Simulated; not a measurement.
# ZnW, BLYP: a self-consistent calculation at fixed positions

Program: an electronic-structure code (development build), plane waves with its own PAW datasets. The cell is a known structure type with other elements put in, at an estimated volume. It was generated, and needn't be a real material.

## Input

Lengths are in Å, energies in eV and positions fractional. Keys for the starting density, mixing and convergence are left out.

```yaml
crystal:
  lattice:
    - [3.19209135, 0.0, 0.0]
    - [0.0, 3.19209135, 0.0]
    - [0.0, 0.0, 3.19209135]
  atoms:
    - { symbol: Zn, position: [0.5, 0.5, 0.5] }
    - { symbol: W, position: [0.0, 0.0, 0.0] }
kpoints:
  mp_grid: { grid: [6, 6, 6], shift: [0.0, 0.0, 0.0] }
magnetization:
  spin_polarized: false
scf:
  occupations: { method: tetrahedron }
  lower_state_search: "off"
hamiltonian:
  pseudopotentials: { kind: paw }
  xc: blyp
basis:
  ecutwfc: 420
```

## Result

- Free energy: -13736.0303 eV per cell, -6868.0151 eV per atom (its zero depends on the PAW datasets)
- Valence electrons: 26
- k-points at the start of the run: 20
- Spin: not polarised

Electrons near each atom are the smooth valence density's integral over a sphere (radii in Å: Zn 1.40, W 1.40). The spheres may overlap, only waves up to 11 Å⁻¹ are summed, and the values aren't ionic charges.

| Atom | Electrons |
|---|---|
| Zn 1 | 11.64 |
| W 2 | 12.22 |

Long-wave Fourier components of the smooth valence density, as its integral over the cell times exp(-iG·r), in electrons:

| h k l | d, Å | Re | Im |
|---|---|---|---|
| 0 0 1 | 3.192 | -0.92 | 0.00 |
| 0 1 0 | 3.192 | -0.92 | 0.00 |
| 1 0 0 | 3.192 | -0.92 | 0.00 |
| 0 1 1 | 2.257 | 11.8 | 0.00 |
| 0 1 -1 | 2.257 | 11.8 | 0.00 |
| 1 0 1 | 2.257 | 11.8 | 0.00 |
| 1 0 -1 | 2.257 | 11.8 | 0.00 |
| 1 1 0 | 2.257 | 11.8 | 0.00 |
| 1 -1 0 | 2.257 | 11.8 | 0.00 |
| 1 1 1 | 1.843 | -2.64 | 0.00 |
| 1 1 -1 | 1.843 | -2.64 | 0.00 |
| 1 -1 1 | 1.843 | -2.64 | 0.00 |
| 1 -1 -1 | 1.843 | -2.64 | 0.00 |
| 0 0 2 | 1.596 | 7.50 | 0.00 |

This state isn't known to be the ground state.
